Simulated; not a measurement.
# La3Be, PBE: a self-consistent calculation at fixed positions

Program: an electronic-structure code (development build), plane waves with its own PAW datasets. The cell is a known structure type with other elements put in, at an estimated volume. It was generated, and needn't be a real material.

## Input

Lengths are in Å, energies in eV and positions fractional. Keys for the starting density, mixing and convergence are left out.

```yaml
crystal:
  lattice:
    - [4.889146, 0.0, 0.0]
    - [0.0, 4.889146, 0.0]
    - [0.0, 0.0, 4.889146]
  atoms:
    - { symbol: La, position: [0.0, 0.5, 0.5] }
    - { symbol: La, position: [0.5, 0.0, 0.5] }
    - { symbol: La, position: [0.5, 0.5, 0.0] }
    - { symbol: Be, position: [0.0, 0.0, 0.0] }
kpoints:
  mp_grid: { grid: [4, 4, 4], shift: [0.5, 0.5, 0.5] }
magnetization:
  spin_polarized: false
scf:
  occupations: { method: methfessel_paxton, width: 0.2152 }
  lower_state_search: "off"
hamiltonian:
  pseudopotentials: { kind: paw }
  xc: pbe
basis:
  ecutwfc: 420
```

## Result

- Free energy: -18842.0309 eV per cell, -4710.5077 eV per atom (its zero depends on the PAW datasets)
- Energy extrapolated to zero smearing: -18842.0361 eV per cell
- Valence electrons: 35
- k-points at the start of the run: 4
- Spin: not polarised

Electrons near each atom are the smooth valence density's integral over a sphere (radii in Å: La 1.40, Be 1.31). The spheres may overlap, only waves up to 11 Å⁻¹ are summed, and the values aren't ionic charges.

| Atom | Electrons |
|---|---|
| La 1 | 8.34 |
| La 2 | 8.34 |
| La 3 | 8.34 |
| Be 4 | 1.39 |

Long-wave Fourier components of the smooth valence density, as its integral over the cell times exp(-iG·r), in electrons:

| h k l | d, Å | Re | Im |
|---|---|---|---|
| 0 0 1 | 4.889 | -5.91 | 0.00 |
| 0 1 0 | 4.889 | -5.91 | 0.00 |
| 1 0 0 | 4.889 | -5.91 | 0.00 |
| 0 1 1 | 3.457 | -4.11 | 0.00 |
| 0 1 -1 | 3.457 | -4.11 | 0.00 |
| 1 0 1 | 3.457 | -4.11 | 0.00 |
| 1 0 -1 | 3.457 | -4.11 | 0.00 |
| 1 1 0 | 3.457 | -4.11 | 0.00 |
| 1 -1 0 | 3.457 | -4.11 | 0.00 |
| 1 1 1 | 2.823 | 11.0 | 0.00 |
| 1 1 -1 | 2.823 | 11.0 | 0.00 |
| 1 -1 1 | 2.823 | 11.0 | 0.00 |
| 1 -1 -1 | 2.823 | 11.0 | 0.00 |
| 0 0 2 | 2.445 | 7.91 | 0.00 |

This state isn't known to be the ground state.
